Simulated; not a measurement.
# C2S4, a composed functional: a self-consistent calculation at fixed positions

Program: an electronic-structure code (development build), plane waves with its own PAW datasets. The cell matches entry 1506830 of the Crystallography Open Database, at 1.049 times its volume per atom.

## Input

Lengths are in Å, energies in eV and positions fractional. Keys for the starting density, mixing and convergence are left out.

```yaml
crystal:
  lattice:
    - [2.954575, 2.649535, 0.0]
    - [2.954575, -2.649535, 0.0]
    - [0.0, 0.0, -8.176014]
  atoms:
    - { symbol: C, position: [0.0, 0.0, 0.0] }
    - { symbol: C, position: [0.5, 0.5, 0.5] }
    - { symbol: S, position: [0.2237, 0.7763, 0.8732] }
    - { symbol: S, position: [0.2763, 0.7237, 0.3732] }
    - { symbol: S, position: [0.7763, 0.2237, 0.1268] }
    - { symbol: S, position: [0.7237, 0.2763, 0.6268] }
kpoints:
  mp_grid: { grid: [3, 3, 2], shift: [0, 0, 0] }
magnetization:
  spin_polarized: false
scf:
  occupations: { method: fermi_dirac }
hamiltonian:
  pseudopotentials: { kind: paw }
  xc:
    exchange: hjs_pbesol
    correlation: pbesol
    exx: { coeff: 0.211, omega: 0.224 }
basis:
  ecutwfc: 420
```

## Result

The hybrid ran on the mesh above. Its free energy and density were then corrected to a 5×5×3 mesh, by adding the change that a PBEsol run showed between the two meshes.

- Free energy: -4051.1138 eV per cell, -675.1856 eV per atom (its zero depends on the PAW datasets)
- Valence electrons: 32
- k-points at the start of the run: 8
- Spin: not polarised

Electrons near each atom are the smooth valence density's integral over a sphere (radii in Å: C 1.06, S 1.32). The spheres may overlap, only waves up to 11 Å⁻¹ are summed, and the values aren't ionic charges.

| Atom | Electrons |
|---|---|
| C 1 | 4.21 |
| C 2 | 4.21 |
| S 3 | 5.65 |
| S 4 | 5.65 |
| S 5 | 5.65 |
| S 6 | 5.65 |

Long-wave Fourier components of the smooth valence density, as its integral over the cell times exp(-iG·r), in electrons:

| h k l | d, Å | Re | Im |
|---|---|---|---|
| 0 0 2 | 4.088 | 5.57 | 0.00 |
| 0 1 1 | 3.553 | 6.73 | 0.00 |
| 0 1 -1 | 3.553 | 6.73 | 0.00 |
| 1 0 1 | 3.553 | 6.73 | 0.00 |
| 1 0 -1 | 3.553 | 6.73 | 0.00 |
| 1 1 0 | 2.955 | 14.1 | 0.00 |
| 0 1 2 | 2.839 | -9.12 | 0.00 |
| 0 1 -2 | 2.839 | 9.12 | 0.00 |
| 1 0 2 | 2.839 | 9.12 | 0.00 |
| 1 0 -2 | 2.839 | -9.12 | 0.00 |
| 1 -1 0 | 2.650 | -3.77 | 0.00 |
| 1 -1 1 | 2.521 | 2.03 | 0.00 |
| 1 -1 -1 | 2.521 | -2.03 | 0.00 |
| 1 1 2 | 2.395 | 3.36 | 0.00 |

This state isn't known to be the ground state.
